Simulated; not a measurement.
# TiB15N16, r2SCAN: a self-consistent calculation at fixed positions

Program: an electronic-structure code (development build), plane waves with its own PAW datasets. The cell is a crystal's, with a point defect. It was generated, and needn't be a real material.

## Input

Lengths are in Å, energies in eV and positions fractional. Keys for the starting density, mixing and convergence are left out.

```yaml
crystal:
  lattice:
    - [-3.58654934, 3.58654934, 3.58654934]
    - [3.58654934, -3.58654934, 3.58654934]
    - [3.58654934, 3.58654934, -3.58654934]
  atoms:
    - { symbol: Ti, position: [0.0, 0.0, 0.0], spin: 2.0 }
    - { symbol: B, position: [0.0, 0.25, 0.75] }
    - { symbol: B, position: [0.0, 0.5, 0.5] }
    - { symbol: B, position: [0.0, 0.75, 0.25] }
    - { symbol: B, position: [0.25, 0.0, 0.75] }
    - { symbol: B, position: [0.25, 0.25, 0.5] }
    - { symbol: B, position: [0.25, 0.5, 0.25] }
    - { symbol: B, position: [0.25, 0.75, 0.0] }
    - { symbol: B, position: [0.5, 0.0, 0.5] }
    - { symbol: B, position: [0.5, 0.25, 0.25] }
    - { symbol: B, position: [0.5, 0.5, 0.0] }
    - { symbol: B, position: [0.5, 0.75, 0.75] }
    - { symbol: B, position: [0.75, 0.0, 0.25] }
    - { symbol: B, position: [0.75, 0.25, 0.0] }
    - { symbol: B, position: [0.75, 0.5, 0.75] }
    - { symbol: B, position: [0.75, 0.75, 0.5] }
    - { symbol: "N", position: [0.25, 0.25, 0.25] }
    - { symbol: "N", position: [0.25, 0.5, 0.0] }
    - { symbol: "N", position: [0.25, 0.75, 0.75] }
    - { symbol: "N", position: [0.25, 0.0, 0.5] }
    - { symbol: "N", position: [0.5, 0.25, 0.0] }
    - { symbol: "N", position: [0.5, 0.5, 0.75] }
    - { symbol: "N", position: [0.5, 0.75, 0.5] }
    - { symbol: "N", position: [0.5, 0.0, 0.25] }
    - { symbol: "N", position: [0.75, 0.25, 0.75] }
    - { symbol: "N", position: [0.75, 0.5, 0.5] }
    - { symbol: "N", position: [0.75, 0.75, 0.25] }
    - { symbol: "N", position: [0.75, 0.0, 0.0] }
    - { symbol: "N", position: [0.0, 0.25, 0.5] }
    - { symbol: "N", position: [0.0, 0.5, 0.25] }
    - { symbol: "N", position: [0.0, 0.75, 0.0] }
    - { symbol: "N", position: [0.0, 0.0, 0.75] }
kpoints:
  mp_grid: { grid: [4, 4, 4], shift: [0.0, 0.0, 0.0] }
magnetization:
  spin_polarized: true
scf:
  occupations: { method: fermi_dirac, width: 0.0461 }
hamiltonian:
  pseudopotentials: { kind: paw }
  xc: r2scan
basis:
  ecutwfc: 500
total_charge: -1
```

## Result

- Free energy: -11017.5039 eV per cell, -344.2970 eV per atom (its zero depends on the PAW datasets)
- Energy extrapolated to zero smearing: -11017.4802 eV per cell
- Valence electrons: 138
- k-points at the start of the run: 8
- Spin: collinear
- Total spin moment of the cell: about 1.2 μB

Electrons near each atom are the smooth valence density's integral over a sphere (radii in Å: Ti 1.40, B 1.15, N 1.02). The spheres may overlap, only waves up to 11 Å⁻¹ are summed, and the values aren't ionic charges. The spin moments are the program's own, from other spheres that don't overlap.

| Atom | Electrons | Spin moment, μB |
|---|---|---|
| Ti 1 | 16.69 | 0.34 |
| B 2 | 4.44 | 0.01 |
| B 3 | 4.43 | 0.01 |
| B 4 | 4.44 | 0.01 |
| B 5 | 4.44 | 0.01 |
| B 6 | 4.44 | 0.01 |
| B 7 | 4.44 | 0.01 |
| B 8 | 4.44 | 0.01 |
| B 9 | 4.43 | 0.01 |
| B 10 | 4.44 | 0.01 |
| B 11 | 4.43 | 0.01 |
| B 12 | 4.44 | 0.01 |
| B 13 | 4.44 | 0.01 |
| B 14 | 4.44 | 0.01 |
| B 15 | 4.44 | 0.01 |
| B 16 | 4.44 | 0.01 |
| N 17 | 5.96 | -0.01 |
| N 18 | 5.59 | 0.00 |
| N 19 | 5.59 | 0.00 |
| N 20 | 5.59 | 0.00 |
| N 21 | 5.59 | 0.00 |
| N 22 | 5.59 | 0.00 |
| N 23 | 5.59 | 0.00 |
| N 24 | 5.59 | 0.00 |
| N 25 | 5.59 | 0.00 |
| N 26 | 5.59 | 0.00 |
| N 27 | 5.59 | 0.00 |
| N 28 | 5.96 | -0.01 |
| N 29 | 5.59 | 0.00 |
| N 30 | 5.59 | 0.00 |
| N 31 | 5.96 | -0.01 |
| N 32 | 5.96 | -0.01 |

Long-wave Fourier components of the smooth valence density, as its integral over the cell times exp(-iG·r), in electrons:

| h k l | d, Å | Re | Im |
|---|---|---|---|
| 0 0 1 | 5.072 | 7.84 | 0.00 |
| 0 1 0 | 5.072 | 7.84 | 0.00 |
| 0 1 -1 | 5.072 | 7.84 | 0.00 |
| 1 0 0 | 5.072 | 7.84 | 0.00 |
| 1 0 -1 | 5.072 | 7.84 | 0.00 |
| 1 -1 0 | 5.072 | 7.84 | 0.00 |
| 1 1 -1 | 3.587 | 6.90 | 0.00 |
| 1 -1 1 | 3.587 | 6.90 | 0.00 |
| 1 -1 -1 | 3.587 | 6.90 | 0.00 |
| 0 1 1 | 2.928 | 6.24 | 0.10 |
| 0 1 -2 | 2.928 | 6.24 | 0.10 |
| 0 2 -1 | 2.928 | 6.24 | -0.10 |
| 1 0 1 | 2.928 | 6.24 | 0.10 |
| 1 0 -2 | 2.928 | 6.24 | 0.10 |

This state isn't known to be the ground state.
